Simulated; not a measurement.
# Al8O24La8, PBE +U: a self-consistent calculation at fixed positions

Program: an electronic-structure code (development build), plane waves with its own PAW datasets. The cell is a crystal's, with a point defect. It was generated, and needn't be a real material.

## Input

Lengths are in Å, energies in eV and positions fractional. Keys for the starting density, mixing and convergence are left out.

```yaml
crystal:
  lattice:
    - [7.63551389, 0.0, 0.0]
    - [0.0, 7.63551389, 0.0]
    - [0.0, 0.0, 7.63551389]
  atoms:
    - { symbol: Al, position: [0.0, 0.0, 0.0] }
    - { symbol: Al, position: [0.0, 0.0, 0.5] }
    - { symbol: Al, position: [0.0, 0.5, 0.0] }
    - { symbol: Al, position: [0.0, 0.5, 0.5] }
    - { symbol: Al, position: [0.5, 0.0, 0.0] }
    - { symbol: Al, position: [0.5, 0.0, 0.5] }
    - { symbol: Al, position: [0.5, 0.5, 0.014491998] }
    - { symbol: Al, position: [0.5, 0.5, 0.485508002] }
    - { symbol: O, position: [0.25, 0.0, 0.0] }
    - { symbol: O, position: [0.25, 0.0, 0.5] }
    - { symbol: O, position: [0.25, 0.5, 0.0] }
    - { symbol: O, position: [0.25, 0.5, 0.5] }
    - { symbol: O, position: [0.75, 0.0, 0.0] }
    - { symbol: O, position: [0.75, 0.0, 0.5] }
    - { symbol: O, position: [0.75, 0.5, 0.0] }
    - { symbol: O, position: [0.75, 0.5, 0.5] }
    - { symbol: O, position: [0.0, 0.25, 0.0] }
    - { symbol: O, position: [0.0, 0.25, 0.5] }
    - { symbol: O, position: [0.0, 0.75, 0.0] }
    - { symbol: O, position: [0.0, 0.75, 0.5] }
    - { symbol: O, position: [0.5, 0.25, 0.0] }
    - { symbol: O, position: [0.5, 0.25, 0.5] }
    - { symbol: O, position: [0.5, 0.75, 0.0] }
    - { symbol: O, position: [0.5, 0.75, 0.5] }
    - { symbol: O, position: [0.0, 0.0, 0.25] }
    - { symbol: O, position: [0.0, 0.0, 0.75] }
    - { symbol: O, position: [0.0, 0.5, 0.25] }
    - { symbol: O, position: [0.0, 0.5, 0.75] }
    - { symbol: O, position: [0.5, 0.0, 0.25] }
    - { symbol: O, position: [0.5, 0.0, 0.75] }
    - { symbol: O, position: [0.5, 0.5, 0.25] }
    - { symbol: O, position: [0.5, 0.5, 0.75], spin: 1.0 }
    - { symbol: La, position: [0.25, 0.25, 0.25] }
    - { symbol: La, position: [0.25, 0.25, 0.75] }
    - { symbol: La, position: [0.25, 0.75, 0.25] }
    - { symbol: La, position: [0.25, 0.75, 0.75] }
    - { symbol: La, position: [0.75, 0.25, 0.25] }
    - { symbol: La, position: [0.75, 0.25, 0.75] }
    - { symbol: La, position: [0.75, 0.75, 0.25] }
    - { symbol: La, position: [0.75, 0.75, 0.75] }
kpoints:
  mp_grid: { grid: [3, 3, 3], shift: [0.5, 0.5, 0.5] }
magnetization:
  spin_polarized: true
scf:
  occupations: { method: fermi_dirac, width: 0.0105 }
hamiltonian:
  pseudopotentials: { kind: paw }
  xc: pbe
  hubbard:
    projectors: all-electron-ortho-atomic
    sites: [{ species: O, l: p, u_eff: 5.62 }]
basis:
  ecutwfc: 420
total_charge: 1
```

## Result

- Free energy: -67948.3694 eV per cell, -1698.7092 eV per atom (its zero depends on the PAW datasets)
- Energy extrapolated to zero smearing: -67948.3694 eV per cell
- Valence electrons: 255
- k-points at the start of the run: 14 (the crystal's symmetry wasn't imposed)
- Spin: collinear

Electrons near each atom are the smooth valence density's integral over a sphere (radii in Å: Al 1.40, O 0.95, La 1.40). The spheres may overlap, only waves up to 11 Å⁻¹ are summed, and the values aren't ionic charges. The spin moments are the program's own, from other spheres that don't overlap.

| Atom | Electrons | Spin moment, μB |
|---|---|---|
| Al 1 | 3.82 | 0.00 |
| Al 2 | 3.82 | 0.00 |
| Al 3 | 3.82 | 0.00 |
| Al 4 | 3.82 | 0.00 |
| Al 5 | 3.82 | 0.00 |
| Al 6 | 3.82 | 0.00 |
| Al 7 | 3.90 | 0.00 |
| Al 8 | 3.90 | 0.00 |
| O 9 | 5.86 | 0.00 |
| O 10 | 5.86 | 0.00 |
| O 11 | 5.85 | 0.03 |
| O 12 | 5.85 | 0.03 |
| O 13 | 5.86 | 0.00 |
| O 14 | 5.86 | 0.00 |
| O 15 | 5.85 | 0.03 |
| O 16 | 5.85 | 0.03 |
| O 17 | 5.86 | 0.00 |
| O 18 | 5.86 | 0.00 |
| O 19 | 5.86 | 0.00 |
| O 20 | 5.86 | 0.00 |
| O 21 | 5.85 | 0.03 |
| O 22 | 5.85 | 0.03 |
| O 23 | 5.85 | 0.03 |
| O 24 | 5.85 | 0.03 |
| O 25 | 5.86 | 0.00 |
| O 26 | 5.85 | 0.02 |
| O 27 | 5.86 | 0.01 |
| O 28 | 5.86 | 0.00 |
| O 29 | 5.86 | 0.01 |
| O 30 | 5.86 | 0.00 |
| O 31 | 5.94 | 0.00 |
| O 32 | 5.61 | 0.65 |
| La 33 | 8.03 | 0.00 |
| La 34 | 8.03 | -0.01 |
| La 35 | 8.03 | 0.00 |
| La 36 | 8.03 | 0.00 |
| La 37 | 8.03 | 0.00 |
| La 38 | 8.03 | 0.00 |
| La 39 | 8.03 | 0.00 |
| La 40 | 8.03 | -0.01 |

Long-wave Fourier components of the smooth valence density, as its integral over the cell times exp(-iG·r), in electrons:

| h k l | d, Å | Re | Im |
|---|---|---|---|
| 0 0 1 | 7.636 | 0.00 | -0.56 |
| 0 1 0 | 7.636 | 0.23 | 0.00 |
| 1 0 0 | 7.636 | 0.23 | 0.00 |
| 0 1 1 | 5.399 | 0.00 | 0.49 |
| 0 1 -1 | 5.399 | 0.00 | -0.49 |
| 1 0 1 | 5.399 | 0.00 | 0.49 |
| 1 0 -1 | 5.399 | 0.00 | -0.49 |
| 1 1 0 | 5.399 | -0.26 | 0.00 |
| 1 -1 0 | 5.399 | -0.20 | 0.00 |
| 1 1 1 | 4.408 | 0.00 | -0.51 |
| 1 1 -1 | 4.408 | 0.00 | 0.51 |
| 1 -1 1 | 4.408 | 0.00 | -0.44 |
| 1 -1 -1 | 4.408 | 0.00 | 0.44 |
| 0 0 2 | 3.818 | 4.77 | 0.00 |

This state isn't known to be the ground state.
